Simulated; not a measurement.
# Ge2YRu2, r2SCAN: a self-consistent calculation at fixed positions

Program: an electronic-structure code (development build), plane waves with its own PAW datasets. The cell is a known structure type with other elements put in, then strained and with its atoms displaced. It was generated, and needn't be a real material.

## Input

Lengths are in Å, energies in eV and positions fractional. Keys for the starting density, mixing and convergence are left out.

```yaml
crystal:
  lattice:
    - [-0.009197, 4.321061, 0.049243]
    - [4.152423, -0.009197, -0.067843]
    - [2.150705, 2.098525, -4.913439]
  atoms:
    - { symbol: Ge, position: [0.363025, 0.365267, 0.266697] }
    - { symbol: Ge, position: [0.618443, 0.619844, 0.757482] }
    - { symbol: "Y", position: [0.990585, 0.005556, 0.983967] }
    - { symbol: Ru, position: [0.743132, 0.24415, 0.487962] }
    - { symbol: Ru, position: [0.258688, 0.729304, 0.497841] }
kpoints:
  mp_grid: { grid: [5, 5, 4], shift: [0.5, 0.0, 0.0] }
magnetization:
  spin_polarized: false
scf:
  occupations: { method: fermi_dirac }
  lower_state_search: "off"
hamiltonian:
  pseudopotentials: { kind: paw }
  xc: r2scan
basis:
  ecutwfc: 500
```

## Result

- Free energy: -24250.2448 eV per cell, -4850.0490 eV per atom (its zero depends on the PAW datasets)
- Energy extrapolated to zero smearing: -24250.1995 eV per cell
- Valence electrons: 71
- k-points at the start of the run: 51
- Spin: not polarised

Electrons near each atom are the smooth valence density's integral over a sphere (radii in Å: Ge 1.40, Y 1.40, Ru 1.40). The spheres may overlap, only waves up to 11 Å⁻¹ are summed, and the values aren't ionic charges.

| Atom | Electrons |
|---|---|
| Ge 1 | 13.68 |
| Ge 2 | 13.46 |
| Y 3 | 8.78 |
| Ru 4 | 15.41 |
| Ru 5 | 15.42 |

Long-wave Fourier components of the smooth valence density, as its integral over the cell times exp(-iG·r), in electrons:

| h k l | d, Å | Re | Im |
|---|---|---|---|
| 0 0 1 | 4.901 | -19.1 | -0.32 |
| 1 0 0 | 3.987 | -9.76 | -0.47 |
| 1 0 1 | 3.920 | -6.85 | 1.43 |
| 0 1 1 | 3.868 | -8.26 | 0.92 |
| 0 1 0 | 3.779 | -9.68 | -1.04 |
| 1 -1 0 | 2.999 | 5.31 | 2.46 |
| 1 1 1 | 2.987 | 5.28 | -1.17 |
| 1 0 -1 | 2.635 | 17.8 | 1.57 |
| 0 1 2 | 2.609 | 17.6 | -0.60 |
| 1 -1 -1 | 2.604 | 20.3 | -2.31 |
| 1 0 2 | 2.578 | 15.2 | -0.26 |
| 1 1 2 | 2.559 | 19.8 | 3.69 |
| 1 1 0 | 2.543 | 19.9 | 1.33 |
| 0 1 -1 | 2.528 | 18.1 | 1.06 |

This state isn't known to be the ground state.
